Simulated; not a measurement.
# Pd2Ge2Lu, RPBE with spin-orbit coupling: a self-consistent calculation at fixed positions

Program: an electronic-structure code (development build), plane waves with its own PAW datasets. The cell is a known structure type with other elements put in, then strained and with its atoms displaced. It was generated, and needn't be a real material.

## Input

Lengths are in Å, energies in eV and positions fractional. Keys for the starting density, mixing and convergence are left out.

```yaml
crystal:
  lattice:
    - [0.037125, 4.169475, -0.004943]
    - [4.227067, 0.037125, 0.021471]
    - [2.106236, 2.109254, -4.826448]
  atoms:
    - { symbol: Pd, position: [0.720687, 0.219526, 0.504759] }
    - { symbol: Pd, position: [0.250985, 0.745575, 0.514854] }
    - { symbol: Ge, position: [0.386175, 0.371354, 0.236037] }
    - { symbol: Ge, position: [0.615922, 0.61914, 0.745228] }
    - { symbol: Lu, position: [0.982341, 0.99264, 0.010731] }
kpoints:
  mp_grid: { grid: [5, 5, 4], shift: [0.5, 0.5, 0.5] }
magnetization:
  noncollinear: true
  spin_orbit: true
scf:
  occupations: { method: fermi_dirac }
hamiltonian:
  pseudopotentials: { kind: paw_fr }
  xc: rpbe
basis:
  ecutwfc: 420
```

## Result

- Free energy: -37331.5357 eV per cell, -7466.3071 eV per atom (its zero depends on the PAW datasets)
- Energy extrapolated to zero smearing: -37331.4992 eV per cell
- Valence electrons: 89
- k-points at the start of the run: 50
- Spin: spinor wavefunctions, with every site's spin moment under 0.01 μB

Electrons near each atom are the smooth valence density's integral over a sphere (radii in Å: Pd 1.40, Ge 1.40, Lu 1.40). The spheres may overlap, only waves up to 11 Å⁻¹ are summed, and the values aren't ionic charges.

| Atom | Electrons |
|---|---|
| Pd 1 | 17.69 |
| Pd 2 | 17.70 |
| Ge 3 | 13.41 |
| Ge 4 | 13.60 |
| Lu 5 | 22.79 |

Long-wave Fourier components of the smooth valence density, as its integral over the cell times exp(-iG·r), in electrons:

| h k l | d, Å | Re | Im |
|---|---|---|---|
| 0 0 1 | 4.835 | -8.35 | 0.48 |
| 0 1 0 | 3.888 | 6.04 | 0.67 |
| 0 1 1 | 3.858 | 0.51 | -1.97 |
| 1 0 1 | 3.832 | 7.93 | 0.17 |
| 1 0 0 | 3.825 | 0.23 | 2.02 |
| 1 1 1 | 2.995 | 13.7 | -0.01 |
| 1 -1 0 | 2.942 | 13.0 | 0.88 |
| 0 1 -1 | 2.576 | 26.4 | 1.24 |
| 1 0 2 | 2.553 | 24.6 | 1.12 |
| 1 1 0 | 2.552 | 35.9 | 6.36 |
| 0 1 2 | 2.550 | 29.8 | 0.31 |
| 1 0 -1 | 2.547 | 27.5 | 2.20 |
| 1 1 2 | 2.539 | 34.5 | 1.78 |
| 1 -1 1 | 2.523 | 34.6 | -1.69 |

This state isn't known to be the ground state.
